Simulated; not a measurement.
# S2CuSc, CAM-B3LYP: a self-consistent calculation at fixed positions

Program: an electronic-structure code (development build), plane waves with its own PAW datasets. The cell matches entry 1527295 of the Crystallography Open Database, at 0.972 times its volume per atom.

## Input

Lengths are in Å, energies in eV and positions fractional. Keys for the starting density, mixing and convergence are left out.

```yaml
crystal:
  lattice:
    - [3.69818922, 0.0, 0.0]
    - [-1.84909461, 3.2027232, 0.0]
    - [0.0, 0.0, 6.04064979]
  atoms:
    - { symbol: S, position: [0.3333, 0.6667, 0.776] }
    - { symbol: S, position: [0.6667, 0.3333, 0.2542] }
    - { symbol: Cu, position: [0.3333, 0.6667, 0.4126] }
    - { symbol: Sc, position: [0.0, 0.0, 0.0] }
kpoints:
  mp_grid: { grid: [2, 2, 1], shift: [0, 0, 0] }
magnetization:
  spin_polarized: true
scf:
  occupations: { method: fermi_dirac, width: 0.0607 }
hamiltonian:
  pseudopotentials: { kind: paw }
  xc: cam_b3lyp
basis:
  ecutwfc: 420
```

## Result

The hybrid ran on the mesh above. Its free energy and density were then corrected to a 6×6×3 mesh, by adding the change that a BLYP run showed between the two meshes.

- Free energy: -10595.4820 eV per cell, -2648.8705 eV per atom (its zero depends on the PAW datasets)
- Valence electrons: 42
- k-points at the start of the run: 3
- Spin: collinear, with every site's spin moment under 0.01 μB

Electrons near each atom are the smooth valence density's integral over a sphere (radii in Å: S 1.32, Cu 1.40, Sc 1.40). The spheres may overlap, only waves up to 11 Å⁻¹ are summed, and the values aren't ionic charges.

| Atom | Electrons |
|---|---|
| S 1 | 5.59 |
| S 2 | 5.60 |
| Cu 3 | 18.85 |
| Sc 4 | 9.54 |

Long-wave Fourier components of the smooth valence density, as its integral over the cell times exp(-iG·r), in electrons:

| h k l | d, Å | Re | Im |
|---|---|---|---|
| 0 0 1 | 6.041 | -5.19 | -9.19 |
| 1 -1 0 | 3.203 | -3.97 | 13.0 |
| 0 1 0 | 3.203 | -3.96 | 13.0 |
| 1 0 0 | 3.203 | -3.96 | -13.0 |
| 0 0 2 | 3.020 | 7.70 | 14.1 |
| 1 -1 1 | 2.830 | 14.1 | -6.37 |
| 1 -1 -1 | 2.830 | 9.50 | -13.9 |
| 0 1 1 | 2.830 | 14.1 | -6.38 |
| 0 1 -1 | 2.830 | 9.49 | -13.9 |
| 1 0 1 | 2.830 | 9.49 | 13.9 |
| 1 0 -1 | 2.830 | 14.1 | 6.38 |
| 1 -1 2 | 2.197 | -6.94 | -0.80 |
| 1 -1 -2 | 2.197 | 12.9 | 10.6 |
| 0 1 2 | 2.197 | -6.94 | -0.79 |

This state isn't known to be the ground state.
